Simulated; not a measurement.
# In2Se4Hg, r2SCAN: a self-consistent calculation at fixed positions

Program: an electronic-structure code (development build), plane waves with its own PAW datasets. The cell is a known structure type with other elements put in, at an estimated volume. It was generated, and needn't be a real material.

## Input

Lengths are in Å, energies in eV and positions fractional. Keys for the starting density, mixing and convergence are left out.

```yaml
crystal:
  lattice:
    - [0.0, 5.812843, 0.0]
    - [5.812843, 0.0, 0.0]
    - [2.906421, 2.906421, -5.482279]
  atoms:
    - { symbol: In, position: [0.75, 0.25, 0.5] }
    - { symbol: Se, position: [0.375, 0.375, 0.75] }
    - { symbol: Se, position: [0.625, 0.125, 0.25] }
    - { symbol: Se, position: [0.875, 0.875, 0.75] }
    - { symbol: Se, position: [0.125, 0.625, 0.25] }
    - { symbol: In, position: [0.5, 0.5, 0.0] }
    - { symbol: Hg, position: [0.0, 0.0, 0.0] }
kpoints:
  mp_grid: { grid: [4, 4, 4], shift: [0.0, 0.0, 0.0] }
magnetization:
  spin_polarized: false
scf:
  occupations: { method: fermi_dirac }
  lower_state_search: "off"
hamiltonian:
  pseudopotentials: { kind: paw }
  xc: r2scan
basis:
  ecutwfc: 500
```

## Result

- Free energy: -46966.6408 eV per cell, -6709.5201 eV per atom (its zero depends on the PAW datasets)
- Energy extrapolated to zero smearing: -46966.6407 eV per cell
- Valence electrons: 110
- k-points at the start of the run: 14
- Spin: not polarised

Electrons near each atom are the smooth valence density's integral over a sphere (radii in Å: In 1.40, Se 1.40, Hg 1.40). The spheres may overlap, only waves up to 11 Å⁻¹ are summed, and the values aren't ionic charges.

| Atom | Electrons |
|---|---|
| In 1 | 11.69 |
| Se 2 | 15.24 |
| Se 3 | 15.24 |
| Se 4 | 15.24 |
| Se 5 | 15.24 |
| In 6 | 11.68 |
| Hg 7 | 18.86 |

Long-wave Fourier components of the smooth valence density, as its integral over the cell times exp(-iG·r), in electrons:

| h k l | d, Å | Re | Im |
|---|---|---|---|
| 0 0 1 | 5.482 | 17.0 | 0.00 |
| 0 1 0 | 5.136 | 6.34 | -10.3 |
| 0 1 1 | 5.136 | 6.34 | 10.3 |
| 1 0 1 | 5.136 | 6.34 | -10.3 |
| 1 0 0 | 5.136 | 6.34 | 10.3 |
| 1 1 1 | 4.110 | 15.1 | 0.00 |
| 1 -1 0 | 4.110 | 15.1 | 0.00 |
| 1 1 2 | 3.289 | 29.6 | -46.3 |
| 1 -1 1 | 3.289 | 29.6 | 46.3 |
| 1 1 0 | 3.289 | 29.6 | 46.3 |
| 1 -1 -1 | 3.289 | 29.6 | -46.3 |
| 0 1 2 | 3.094 | 5.10 | -7.57 |
| 0 1 -1 | 3.094 | 5.10 | 7.57 |
| 1 0 2 | 3.094 | 5.10 | 7.57 |

This state isn't known to be the ground state.
